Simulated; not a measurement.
# InPrTl2, PBE with spin-orbit coupling: a self-consistent calculation at fixed positions

Program: an electronic-structure code (development build), plane waves with its own PAW datasets. The cell is a known structure type with other elements put in, then strained and with its atoms displaced. It was generated, and needn't be a real material.

## Input

Lengths are in Å, energies in eV and positions fractional. Keys for the starting density, mixing and convergence are left out.

```yaml
crystal:
  lattice:
    - [-0.001226, 3.834137, 3.809899]
    - [3.79076, -0.02167, 3.830343]
    - [3.755196, 3.819017, 0.013894]
  atoms:
    - { symbol: In, position: [0.968191, 0.023824, 0.95891] }
    - { symbol: Pr, position: [0.551386, 0.477462, 0.47471], spin: 2, spin_axis: [-0.00023, 0.70935, 0.70486] }
    - { symbol: Tl, position: [0.273648, 0.21737, 0.231831] }
    - { symbol: Tl, position: [0.704266, 0.707733, 0.81609] }
kpoints:
  mp_grid: { grid: [4, 4, 4], shift: [0.5, 0.5, 0.0] }
magnetization:
  noncollinear: true
  spin_orbit: true
scf:
  occupations: { method: fermi_dirac }
hamiltonian:
  pseudopotentials: { kind: paw_fr }
  xc: pbe
basis:
  ecutwfc: 420
```

## Result

- Free energy: -35501.4254 eV per cell, -8875.3563 eV per atom (its zero depends on the PAW datasets)
- Energy extrapolated to zero smearing: -35501.3307 eV per cell
- Valence electrons: 52
- k-points at the start of the run: 64
- Spin: spinor wavefunctions
- Total spin moment of the cell: about (1.9, 0.1, 1.2) μB

Electrons near each atom are the smooth valence density's integral over a sphere (radii in Å: In 1.40, Pr 1.40, Tl 1.40). The spheres may overlap, only waves up to 11 Å⁻¹ are summed, and the values aren't ionic charges. The spin moments are the program's own, under a smooth weight round each atom that overlaps its neighbours', so an atom can show some of a neighbour's spin and they needn't add up to the total.

| Atom | Electrons | Spin moment (x, y, z), μB |
|---|---|---|
| In 1 | 11.40 | -0.01, 0.00, 0.00 |
| Pr 2 | 10.49 | 1.67, 0.10, 1.07 |
| Tl 3 | 11.40 | 0.00, 0.00, 0.00 |
| Tl 4 | 11.43 | 0.01, 0.00, 0.01 |

Long-wave Fourier components of the smooth valence density, as its integral over the cell times exp(-iG·r), in electrons:

| h k l | d, Å | Re | Im |
|---|---|---|---|
| 0 1 0 | 4.427 | 0.81 | -2.77 |
| 1 0 0 | 4.395 | -2.41 | 4.38 |
| 1 1 1 | 4.393 | 0.63 | 3.14 |
| 0 0 1 | 4.372 | 6.08 | 0.38 |
| 1 0 1 | 3.837 | -1.71 | 4.16 |
| 1 1 0 | 3.813 | 0.41 | -5.94 |
| 0 1 1 | 3.773 | -0.62 | 1.77 |
| 0 1 -1 | 2.707 | 21.9 | 1.58 |
| 1 -1 0 | 2.704 | 22.6 | -1.81 |
| 2 1 1 | 2.703 | 22.2 | 4.32 |
| 1 2 1 | 2.694 | 22.7 | 6.25 |
| 1 1 2 | 2.678 | 21.9 | 4.31 |
| 1 0 -1 | 2.670 | 21.2 | -0.28 |
| 1 -1 1 | 2.318 | 1.92 | 4.16 |

This state isn't known to be the ground state. An open f shell has many self-consistent states, and a run often ends in a higher one.
